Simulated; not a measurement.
# W4Hf2, r2SCAN: a self-consistent calculation at fixed positions

Program: an electronic-structure code (development build), plane waves with its own PAW datasets. The cell matches entry 1537908 of the Crystallography Open Database, at 1.023 times its volume per atom.

## Input

Lengths are in Å, energies in eV and positions fractional. Keys for the starting density, mixing and convergence are left out.

```yaml
crystal:
  lattice:
    - [0.0, 3.824169, 3.824169]
    - [3.824169, 0.0, 3.824169]
    - [3.824169, 3.824169, 0.0]
  atoms:
    - { symbol: W, position: [0.625, 0.625, 0.625] }
    - { symbol: W, position: [0.125, 0.625, 0.625] }
    - { symbol: W, position: [0.625, 0.625, 0.125] }
    - { symbol: W, position: [0.625, 0.125, 0.625] }
    - { symbol: Hf, position: [0.0, 0.0, 0.0] }
    - { symbol: Hf, position: [0.25, 0.25, 0.25] }
kpoints:
  mp_grid: { grid: [4, 4, 4], shift: [0.0, 0.0, 0.0] }
magnetization:
  spin_polarized: false
scf:
  occupations: { method: methfessel_paxton, width: 0.0545 }
  lower_state_search: "off"
hamiltonian:
  pseudopotentials: { kind: paw }
  xc: r2scan
basis:
  ecutwfc: 500
```

## Result

- Free energy: -73056.3703 eV per cell, -12176.0617 eV per atom (its zero depends on the PAW datasets)
- Energy extrapolated to zero smearing: -73056.3705 eV per cell
- Valence electrons: 108
- k-points at the start of the run: 8
- Spin: not polarised

Electrons near each atom are the smooth valence density's integral over a sphere (radii in Å: W 1.40, Hf 1.40). The spheres may overlap, only waves up to 11 Å⁻¹ are summed, and the values aren't ionic charges.

| Atom | Electrons |
|---|---|
| W 1 | 12.62 |
| W 2 | 12.62 |
| W 3 | 12.62 |
| W 4 | 12.62 |
| Hf 5 | 23.86 |
| Hf 6 | 23.86 |

Long-wave Fourier components of the smooth valence density, as its integral over the cell times exp(-iG·r), in electrons:

| h k l | d, Å | Re | Im |
|---|---|---|---|
| 0 0 1 | 4.416 | 6.69 | -6.69 |
| 0 1 0 | 4.416 | 6.69 | -6.69 |
| 1 0 0 | 4.416 | 6.69 | -6.69 |
| 1 1 1 | 4.416 | 6.69 | 6.69 |
| 1 2 1 | 2.704 | 32.2 | 0.00 |
| 2 1 1 | 2.704 | 32.2 | 0.00 |
| 0 1 -1 | 2.704 | 32.2 | 0.00 |
| 1 0 -1 | 2.704 | 32.2 | 0.00 |
| 1 1 2 | 2.704 | 32.2 | 0.00 |
| 1 -1 0 | 2.704 | 32.2 | 0.00 |
| 1 1 -1 | 2.306 | 21.2 | -21.2 |
| 1 2 0 | 2.306 | 21.2 | 21.2 |
| 1 2 2 | 2.306 | 21.2 | -21.2 |
| 2 1 0 | 2.306 | 21.2 | 21.2 |

This state isn't known to be the ground state.
